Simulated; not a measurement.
# N2Ti2I2, PBE0: a self-consistent calculation at fixed positions

Program: an electronic-structure code (development build), plane waves with its own PAW datasets. The cell is strained, with displaced atoms. It was generated, and needn't be a real material.

## Input

Lengths are in Å, energies in eV and positions fractional. Keys for the starting density, mixing and convergence are left out.

```yaml
crystal:
  lattice:
    - [3.846851, -0.013998, 0.002928]
    - [-0.012485, 3.423954, -0.007527]
    - [0.006653, -0.019176, 8.694665]
  atoms:
    - { symbol: "N", position: [0.992902, 0.975504, 0.976398] }
    - { symbol: "N", position: [0.503117, 0.479504, 0.003787] }
    - { symbol: Ti, position: [0.006607, 0.480647, 0.083526], spin: 1.0 }
    - { symbol: Ti, position: [0.514505, 0.0121, 0.915884], spin: 1.0 }
    - { symbol: I, position: [0.014808, 0.998008, 0.319978] }
    - { symbol: I, position: [0.503331, 0.474979, 0.67614] }
kpoints:
  mp_grid: { grid: [3, 3, 1], shift: [0, 0, 0] }
magnetization:
  spin_polarized: true
scf:
  occupations: { method: methfessel_paxton, width: 0.0525 }
hamiltonian:
  pseudopotentials: { kind: paw }
  xc: pbe0
basis:
  ecutwfc: 420
```

## Result

The hybrid ran on the mesh above. Its free energy and density were then corrected to a 5×5×2 mesh, by adding the change that a PBE run showed between the two meshes.

- Free energy: -20806.3232 eV per cell, -3467.7205 eV per atom (its zero depends on the PAW datasets)
- Valence electrons: 68
- k-points at the start of the run: 5
- Spin: collinear, with every site's spin moment under 0.01 μB

Electrons near each atom are the smooth valence density's integral over a sphere (radii in Å: N 1.02, Ti 1.40, I 1.40). The spheres may overlap, only waves up to 11 Å⁻¹ are summed, and the values aren't ionic charges.

| Atom | Electrons |
|---|---|
| N 1 | 5.14 |
| N 2 | 5.21 |
| Ti 3 | 11.66 |
| Ti 4 | 12.10 |
| I 5 | 15.24 |
| I 6 | 15.24 |

Long-wave Fourier components of the smooth valence density, as its integral over the cell times exp(-iG·r), in electrons:

| h k l | d, Å | Re | Im |
|---|---|---|---|
| 0 0 1 | 8.695 | 14.9 | 0.51 |
| 0 0 2 | 4.347 | 1.16 | 0.67 |
| 1 0 0 | 3.847 | -0.05 | -0.18 |
| 1 0 1 | 3.520 | -1.48 | -27.0 |
| 1 0 -1 | 3.516 | 2.00 | 28.9 |
| 0 1 0 | 3.424 | 0.19 | -3.13 |
| 0 1 -1 | 3.191 | -1.18 | 10.5 |
| 0 1 1 | 3.181 | 1.52 | -11.5 |
| 0 0 3 | 2.898 | 25.6 | 1.95 |
| 1 0 2 | 2.883 | -0.46 | 5.14 |
| 1 0 -2 | 2.879 | -0.47 | -3.43 |
| 0 1 -2 | 2.696 | 1.07 | -26.5 |
| 0 1 2 | 2.684 | -2.25 | 26.8 |
| 1 -1 0 | 2.567 | 10.9 | -2.16 |

This state isn't known to be the ground state. A hybrid can settle in a wrong state on a partly filled d or f shell, so these values are doubtful.
